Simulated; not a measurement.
# Fe2Rb2S4, r2SCAN +U: a self-consistent calculation at fixed positions

Program: an electronic-structure code (development build), plane waves with its own PAW datasets. The cell matches entry 1008342 of the Crystallography Open Database, at 0.966 times its volume per atom.

## Input

Lengths are in Å, energies in eV and positions fractional. Keys for the starting density, mixing and convergence are left out.

```yaml
crystal:
  lattice:
    - [3.55377485, 5.74367923, 0.0]
    - [3.55377485, -5.74367923, 0.0]
    - [2.03029347, 0.0, -4.97509695]
  atoms:
    - { symbol: Fe, position: [0.0, 0.0, 0.75], spin: 4.0 }
    - { symbol: Fe, position: [0.0, 0.0, 0.25], spin: 4.0 }
    - { symbol: Rb, position: [0.354, 0.646, 0.75] }
    - { symbol: Rb, position: [0.646, 0.354, 0.25] }
    - { symbol: S, position: [0.299, 0.079, 0.93] }
    - { symbol: S, position: [0.921, 0.701, 0.57] }
    - { symbol: S, position: [0.701, 0.921, 0.07] }
    - { symbol: S, position: [0.079, 0.299, 0.43] }
kpoints:
  mp_grid: { grid: [3, 3, 4], shift: [0.0, 0.0, 0.5] }
magnetization:
  spin_polarized: true
scf:
  occupations: { method: fermi_dirac }
hamiltonian:
  pseudopotentials: { kind: paw }
  xc: r2scan
  hubbard:
    projectors: all-electron-ortho-atomic
    sites: [{ species: Fe, l: d, u_eff: 5.87 }]
basis:
  ecutwfc: 500
```

## Result

- Free energy: -19153.2368 eV per cell, -2394.1546 eV per atom (its zero depends on the PAW datasets)
- Energy extrapolated to zero smearing: -19153.2368 eV per cell
- Valence electrons: 74
- k-points at the start of the run: 18 (the crystal's symmetry wasn't imposed)
- Spin: collinear
- Total spin moment of the cell: about 0.0 μB

Electrons near each atom are the smooth valence density's integral over a sphere (radii in Å: Fe 1.40, Rb 1.40, S 1.32). The spheres may overlap, only waves up to 11 Å⁻¹ are summed, and the values aren't ionic charges. The spin moments are the program's own, from other spheres that don't overlap.

| Atom | Electrons | Spin moment, μB |
|---|---|---|
| Fe 1 | 15.82 | -3.62 |
| Fe 2 | 15.82 | 3.62 |
| Rb 3 | 7.47 | 0.00 |
| Rb 4 | 7.47 | 0.00 |
| S 5 | 5.49 | 0.04 |
| S 6 | 5.49 | 0.04 |
| S 7 | 5.49 | -0.04 |
| S 8 | 5.49 | -0.04 |

Long-wave Fourier components of the smooth valence density, as its integral over the cell times exp(-iG·r), in electrons:

| h k l | d, Å | Re | Im |
|---|---|---|---|
| 1 -1 0 | 5.744 | 28.5 | 0.00 |
| 0 1 0 | 5.710 | 25.6 | 0.00 |
| 1 0 0 | 5.710 | 25.6 | 0.00 |
| 0 1 1 | 4.565 | -2.17 | 0.00 |
| 1 0 1 | 4.565 | 2.17 | 0.00 |
| 1 -1 1 | 3.760 | -4.13 | 0.00 |
| 1 -1 -1 | 3.760 | 4.13 | 0.00 |
| 1 -2 0 | 3.310 | 29.9 | 0.00 |
| 2 -1 0 | 3.310 | 29.9 | 0.00 |
| 1 1 0 | 3.290 | 24.1 | 0.00 |
| 0 1 -1 | 3.259 | 15.1 | 0.00 |
| 1 0 -1 | 3.259 | -15.1 | 0.00 |
| 1 -2 -1 | 3.034 | 3.32 | 0.00 |
| 2 -1 1 | 3.034 | -3.32 | 0.00 |

This state isn't known to be the ground state.
